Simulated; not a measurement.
# Zn3NbN2Ge2Ca6, PBE: a self-consistent calculation at fixed positions

Program: an electronic-structure code (development build), plane waves with its own PAW datasets. The cell is a stack of two films. It was generated, and needn't be a real material.

## Input

Lengths are in Å, energies in eV and positions fractional. Keys for the starting density, mixing and convergence are left out.

```yaml
crystal:
  lattice:
    - [4.262706, 0.033744, 0.004621]
    - [-0.033744, -4.180436, -0.012173]
    - [0.016297, 0.042928, 15.500317]
  atoms:
    - { symbol: Zn, position: [0.67209, 0.082307, 0.054926] }
    - { symbol: Zn, position: [0.193077, 0.135125, 0.165385] }
    - { symbol: Zn, position: [0.139267, 0.557896, 0.062531] }
    - { symbol: Nb, position: [0.696792, 0.611273, 0.160235] }
    - { symbol: "N", position: [0.145977, 0.200905, 0.328593] }
    - { symbol: "N", position: [0.141882, 0.261254, 0.702267] }
    - { symbol: Ge, position: [0.650586, 0.762195, 0.521258] }
    - { symbol: Ge, position: [0.607803, 0.763006, 0.887408] }
    - { symbol: Ca, position: [0.135388, 0.255183, 0.50817] }
    - { symbol: Ca, position: [0.19397, 0.195074, 0.885329] }
    - { symbol: Ca, position: [0.150933, 0.745413, 0.342828] }
    - { symbol: Ca, position: [0.159904, 0.746919, 0.709887] }
    - { symbol: Ca, position: [0.646368, 0.244631, 0.330095] }
    - { symbol: Ca, position: [0.649768, 0.239659, 0.692327] }
kpoints:
  mp_grid: { grid: [4, 4, 2], shift: [0.5, 0.5, 0.5] }
magnetization:
  spin_polarized: false
scf:
  occupations: { method: fermi_dirac }
  lower_state_search: "off"
hamiltonian:
  pseudopotentials: { kind: paw }
  xc: pbe
basis:
  ecutwfc: 420
```

## Result

- Free energy: -34767.2783 eV per cell, -2483.3770 eV per atom (its zero depends on the PAW datasets)
- Energy extrapolated to zero smearing: -34767.0803 eV per cell
- Valence electrons: 147
- k-points at the start of the run: 16
- Spin: not polarised

Electrons near each atom are the smooth valence density's integral over a sphere (radii in Å: Zn 1.40, Nb 1.40, N 1.02, Ge 1.40, Ca 1.40). The spheres may overlap, only waves up to 11 Å⁻¹ are summed, and the values aren't ionic charges.

| Atom | Electrons |
|---|---|
| Zn 1 | 11.30 |
| Zn 2 | 11.30 |
| Zn 3 | 11.40 |
| Nb 4 | 11.28 |
| N 5 | 4.96 |
| N 6 | 4.95 |
| Ge 7 | 12.87 |
| Ge 8 | 12.84 |
| Ca 9 | 8.53 |
| Ca 10 | 8.58 |
| Ca 11 | 9.12 |
| Ca 12 | 9.00 |
| Ca 13 | 8.97 |
| Ca 14 | 8.90 |

Long-wave Fourier components of the smooth valence density, as its integral over the cell times exp(-iG·r), in electrons:

| h k l | d, Å | Re | Im |
|---|---|---|---|
| 0 0 1 | 15.500 | 9.45 | -9.45 |
| 0 0 2 | 7.750 | 1.44 | -11.2 |
| 0 0 3 | 5.167 | -4.85 | -10.0 |
| 1 0 0 | 4.262 | -1.42 | -2.30 |
| 0 1 0 | 4.180 | 4.24 | -2.37 |
| 1 0 1 | 4.112 | -4.13 | -5.38 |
| 1 0 -1 | 4.108 | -2.02 | 5.98 |
| 0 1 -1 | 4.042 | 6.13 | -0.94 |
| 0 1 1 | 4.030 | -5.52 | 2.80 |
| 0 0 4 | 3.875 | -13.0 | -4.59 |
| 1 0 2 | 3.738 | -2.40 | 5.77 |
| 1 0 -2 | 3.732 | -8.74 | 15.9 |
| 0 1 -2 | 3.688 | 5.05 | 5.26 |
| 0 1 2 | 3.670 | -4.93 | 15.7 |

This state isn't known to be the ground state.
